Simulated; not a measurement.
# HfAs, a composed functional: a self-consistent calculation at fixed positions

Program: an electronic-structure code (development build), plane waves with its own PAW datasets. The cell is a known structure type with other elements put in, at an estimated volume. It was generated, and needn't be a real material.

## Input

Lengths are in Å, energies in eV and positions fractional. Keys for the starting density, mixing and convergence are left out.

```yaml
crystal:
  lattice:
    - [0.0, 2.587997, 2.587997]
    - [2.587997, 0.0, 2.587997]
    - [2.587997, 2.587997, 0.0]
  atoms:
    - { symbol: Hf, position: [0.0, 0.0, 0.0] }
    - { symbol: As, position: [0.5, 0.5, 0.5] }
kpoints:
  mp_grid: { grid: [6, 6, 6], shift: [0.0, 0.0, 0.0] }
magnetization:
  spin_polarized: false
scf:
  occupations: { method: fermi_dirac }
  lower_state_search: "off"
hamiltonian:
  pseudopotentials: { kind: paw }
  xc:
    exchange: { pbe: { weight: 1.0, kappa: 0.761, mu: 0.1741 } }
    correlation: pbe
basis:
  ecutwfc: 420
```

## Result

- Free energy: -20491.1287 eV per cell, -10245.5643 eV per atom (its zero depends on the PAW datasets)
- Energy extrapolated to zero smearing: -20491.1074 eV per cell
- Valence electrons: 41
- k-points at the start of the run: 16
- Spin: not polarised

Electrons near each atom are the smooth valence density's integral over a sphere (radii in Å: Hf 1.40, As 1.40). The spheres may overlap, only waves up to 11 Å⁻¹ are summed, and the values aren't ionic charges.

| Atom | Electrons |
|---|---|
| Hf 1 | 24.29 |
| As 2 | 14.71 |

Long-wave Fourier components of the smooth valence density, as the integral over the cell of the density times exp(-iG·r), in electrons:

| h k l | d, Å | Re | Im |
|---|---|---|---|
| 0 0 1 | 2.988 | 7.26 | 0.00 |
| 0 1 0 | 2.988 | 7.26 | 0.00 |
| 1 0 0 | 2.988 | 7.26 | 0.00 |
| 1 1 1 | 2.988 | 7.26 | 0.00 |
| 0 1 1 | 2.588 | 24.6 | 0.00 |
| 1 0 1 | 2.588 | 24.6 | 0.00 |
| 1 1 0 | 2.588 | 24.6 | 0.00 |
| 1 2 1 | 1.830 | 17.3 | 0.00 |
| 2 1 1 | 1.830 | 17.3 | 0.00 |
| 0 1 -1 | 1.830 | 17.3 | 0.00 |
| 1 0 -1 | 1.830 | 17.3 | 0.00 |
| 1 1 2 | 1.830 | 17.3 | 0.00 |
| 1 -1 0 | 1.830 | 17.3 | 0.00 |
| 0 1 2 | 1.561 | 3.13 | 0.00 |

This state isn't known to be the ground state.
